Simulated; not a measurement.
# N2ZnNa6, r2SCANh: a self-consistent calculation at fixed positions

Program: an electronic-structure code (development build), plane waves with its own PAW datasets. The cell is a known structure type with other elements put in, at an estimated volume. It was generated, and needn't be a real material.

## Input

Lengths are in Å, energies in eV and positions fractional. Keys for the starting density, mixing and convergence are left out.

```yaml
crystal:
  lattice:
    - [0.0, 5.058428, 0.0]
    - [4.656586, -2.529214, 0.0]
    - [1.208679, 0.0, -8.524597]
  atoms:
    - { symbol: "N", position: [0.14474, 0.28948, 0.75097] }
    - { symbol: "N", position: [0.85526, 0.71052, 0.24903] }
    - { symbol: Zn, position: [0.0, 0.0, 0.0] }
    - { symbol: Na, position: [0.4703, 0.9406, 0.7247] }
    - { symbol: Na, position: [0.5297, 0.0594, 0.2753] }
    - { symbol: Na, position: [0.2926, 0.5852, 0.0705] }
    - { symbol: Na, position: [0.7074, 0.4148, 0.9295] }
    - { symbol: Na, position: [0.1736, 0.3472, 0.4092] }
    - { symbol: Na, position: [0.8264, 0.6528, 0.5908] }
kpoints:
  mp_grid: { grid: [3, 3, 1], shift: [0, 0, 0] }
magnetization:
  spin_polarized: false
scf:
  occupations: { method: fermi_dirac, width: 0.1194 }
hamiltonian:
  pseudopotentials: { kind: paw }
  xc: r2scanh
total_charge: 1
basis:
  ecutwfc: 500
```

## Result

The hybrid ran on the mesh above. Its free energy and density were then corrected to a 4×4×2 mesh, by adding the change that an r2SCAN run showed between the two meshes.

- Free energy: -13024.1295 eV per cell, -1447.1255 eV per atom (its zero depends on the PAW datasets)
- Valence electrons: 75
- k-points at the start of the run: 4
- Spin: not polarised

Electrons near each atom are the smooth valence density's integral over a sphere (radii in Å: N 1.02, Zn 1.40, Na 1.40). The spheres may overlap, only waves up to 11 Å⁻¹ are summed, and the values aren't ionic charges.

| Atom | Electrons |
|---|---|
| N 1 | 4.32 |
| N 2 | 4.32 |
| Zn 3 | 10.95 |
| Na 4 | 8.17 |
| Na 5 | 8.17 |
| Na 6 | 8.23 |
| Na 7 | 8.23 |
| Na 8 | 8.15 |
| Na 9 | 8.15 |

Long-wave Fourier components of the smooth valence density, as its integral over the cell times exp(-iG·r), in electrons:

| h k l | d, Å | Re | Im |
|---|---|---|---|
| 0 0 1 | 8.525 | 9.81 | 0.00 |
| 0 1 0 | 4.611 | 0.19 | 0.00 |
| 1 0 0 | 4.435 | 3.63 | 0.00 |
| 1 -1 0 | 4.435 | 3.63 | 0.00 |
| 0 1 1 | 4.317 | 3.09 | 0.00 |
| 0 0 2 | 4.262 | 2.38 | 0.00 |
| 1 0 1 | 4.048 | -0.96 | 0.00 |
| 1 -1 -1 | 4.048 | -0.96 | 0.00 |
| 0 1 -1 | 3.836 | 3.39 | 0.00 |
| 1 0 -1 | 3.830 | 6.31 | 0.00 |
| 1 -1 1 | 3.830 | 6.31 | 0.00 |
| 0 1 2 | 3.375 | 5.03 | 0.00 |
| 1 0 2 | 3.182 | 17.5 | 0.00 |
| 1 -1 -2 | 3.182 | 17.5 | 0.00 |

This state isn't known to be the ground state.
